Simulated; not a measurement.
# Sb2K6, a composed functional: a self-consistent calculation at fixed positions

Program: an electronic-structure code (development build), plane waves with its own PAW datasets. The cell is strained, with displaced atoms. It was generated, and needn't be a real material.

## Input

Lengths are in Å, energies in eV and positions fractional. Keys for the starting density, mixing and convergence are left out.

```yaml
crystal:
  lattice:
    - [3.012326, 5.289908, -0.006807]
    - [-3.011683, 5.289537, -0.015677]
    - [0.015742, -0.023038, 10.855629]
  atoms:
    - { symbol: Sb, position: [0.35711, 0.292702, 0.253229] }
    - { symbol: Sb, position: [0.657232, 0.680043, 0.741573] }
    - { symbol: K, position: [0.983164, 0.97693, 0.255097] }
    - { symbol: K, position: [0.969774, 0.033189, 0.748223] }
    - { symbol: K, position: [0.363317, 0.357489, 0.582457] }
    - { symbol: K, position: [0.653407, 0.671198, 0.096825] }
    - { symbol: K, position: [0.29984, 0.312927, 0.883888] }
    - { symbol: K, position: [0.661606, 0.643724, 0.42867] }
kpoints:
  mp_grid: { grid: [4, 4, 2], shift: [0.0, 0.0, 0.0] }
magnetization:
  spin_polarized: false
scf:
  occupations: { method: fermi_dirac }
  lower_state_search: "off"
hamiltonian:
  pseudopotentials: { kind: paw }
  xc: { exchange: r2scan, correlation: pbe }
basis:
  ecutwfc: 500
```

## Result

- Free energy: -22257.1566 eV per cell, -2782.1446 eV per atom (its zero depends on the PAW datasets)
- Energy extrapolated to zero smearing: -22257.1556 eV per cell
- Valence electrons: 84
- k-points at the start of the run: 20
- Spin: not polarised

Electrons near each atom are the smooth valence density's integral over a sphere (radii in Å: Sb 1.40, K 1.40). The spheres may overlap, only waves up to 11 Å⁻¹ are summed, and the values aren't ionic charges.

| Atom | Electrons |
|---|---|
| Sb 1 | 13.06 |
| Sb 2 | 13.09 |
| K 3 | 7.85 |
| K 4 | 7.85 |
| K 5 | 7.84 |
| K 6 | 7.82 |
| K 7 | 7.83 |
| K 8 | 7.84 |

Long-wave Fourier components of the smooth valence density, as its integral over the cell times exp(-iG·r), in electrons:

| h k l | d, Å | Re | Im |
|---|---|---|---|
| 0 0 1 | 10.855 | -3.15 | 1.27 |
| 0 0 2 | 5.428 | -28.8 | -0.71 |
| 1 1 0 | 5.290 | -12.6 | -0.38 |
| 1 0 0 | 5.235 | -15.6 | 2.49 |
| 0 1 0 | 5.234 | -9.84 | -1.44 |
| 1 1 -1 | 4.763 | -12.5 | -1.14 |
| 1 1 1 | 4.747 | 6.58 | -1.66 |
| 0 1 -1 | 4.724 | 10.7 | 1.87 |
| 1 0 1 | 4.716 | -5.15 | -0.35 |
| 1 0 -1 | 4.715 | 10.2 | -2.29 |
| 0 1 1 | 4.707 | -4.93 | -2.51 |
| 1 1 -2 | 3.796 | -2.64 | -0.80 |
| 1 1 2 | 3.780 | -4.32 | -4.93 |
| 0 1 -2 | 3.777 | -14.1 | 1.47 |

This state isn't known to be the ground state.
